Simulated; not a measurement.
# Hf2Zn4, PBE: a self-consistent calculation at fixed positions

Program: an electronic-structure code (development build), plane waves with its own PAW datasets. The cell matches entry 7221109 of the Crystallography Open Database, at 0.972 times its volume per atom.

## Input

Lengths are in Å, energies in eV and positions fractional. Keys for the starting density, mixing and convergence are left out.

```yaml
crystal:
  lattice:
    - [0.0, 3.625496, 3.625496]
    - [3.625496, 0.0, 3.625496]
    - [3.625496, 3.625496, 0.0]
  atoms:
    - { symbol: Hf, position: [0.0, 0.0, 0.0] }
    - { symbol: Hf, position: [0.25, 0.25, 0.25] }
    - { symbol: Zn, position: [0.625, 0.625, 0.625] }
    - { symbol: Zn, position: [0.125, 0.625, 0.625] }
    - { symbol: Zn, position: [0.625, 0.625, 0.125] }
    - { symbol: Zn, position: [0.625, 0.125, 0.625] }
kpoints:
  mp_grid: { grid: [4, 4, 4], shift: [0.0, 0.0, 0.0] }
magnetization:
  spin_polarized: false
scf:
  occupations: { method: fermi_dirac }
  lower_state_search: "off"
hamiltonian:
  pseudopotentials: { kind: paw }
  xc: pbe
basis:
  ecutwfc: 420
```

## Result

- Free energy: -44720.0939 eV per cell, -7453.3490 eV per atom (its zero depends on the PAW datasets)
- Energy extrapolated to zero smearing: -44719.9877 eV per cell
- Valence electrons: 100
- k-points at the start of the run: 8
- Spin: not polarised

Electrons near each atom are the smooth valence density's integral over a sphere (radii in Å: Hf 1.40, Zn 1.40). The spheres may overlap, only waves up to 11 Å⁻¹ are summed, and the values aren't ionic charges.

| Atom | Electrons |
|---|---|
| Hf 1 | 24.00 |
| Hf 2 | 24.00 |
| Zn 3 | 11.66 |
| Zn 4 | 11.66 |
| Zn 5 | 11.66 |
| Zn 6 | 11.66 |

Long-wave Fourier components of the smooth valence density, as its integral over the cell times exp(-iG·r), in electrons:

| h k l | d, Å | Re | Im |
|---|---|---|---|
| 0 1 0 | 4.186 | 6.83 | -6.83 |
| 1 0 0 | 4.186 | 6.83 | -6.83 |
| 1 1 1 | 4.186 | 6.83 | 6.83 |
| 0 0 1 | 4.186 | 6.83 | -6.83 |
| 1 -1 0 | 2.564 | 30.8 | 0.00 |
| 0 1 -1 | 2.564 | 30.8 | 0.00 |
| 1 0 -1 | 2.564 | 30.8 | 0.00 |
| 1 2 1 | 2.564 | 30.8 | 0.00 |
| 2 1 1 | 2.564 | 30.8 | 0.00 |
| 1 1 2 | 2.564 | 30.8 | 0.00 |
| 0 1 2 | 2.186 | 23.0 | 23.0 |
| 0 2 1 | 2.186 | 23.0 | 23.0 |
| 1 0 2 | 2.186 | 23.0 | 23.0 |
| 1 1 -1 | 2.186 | 23.0 | -23.0 |

This state isn't known to be the ground state.
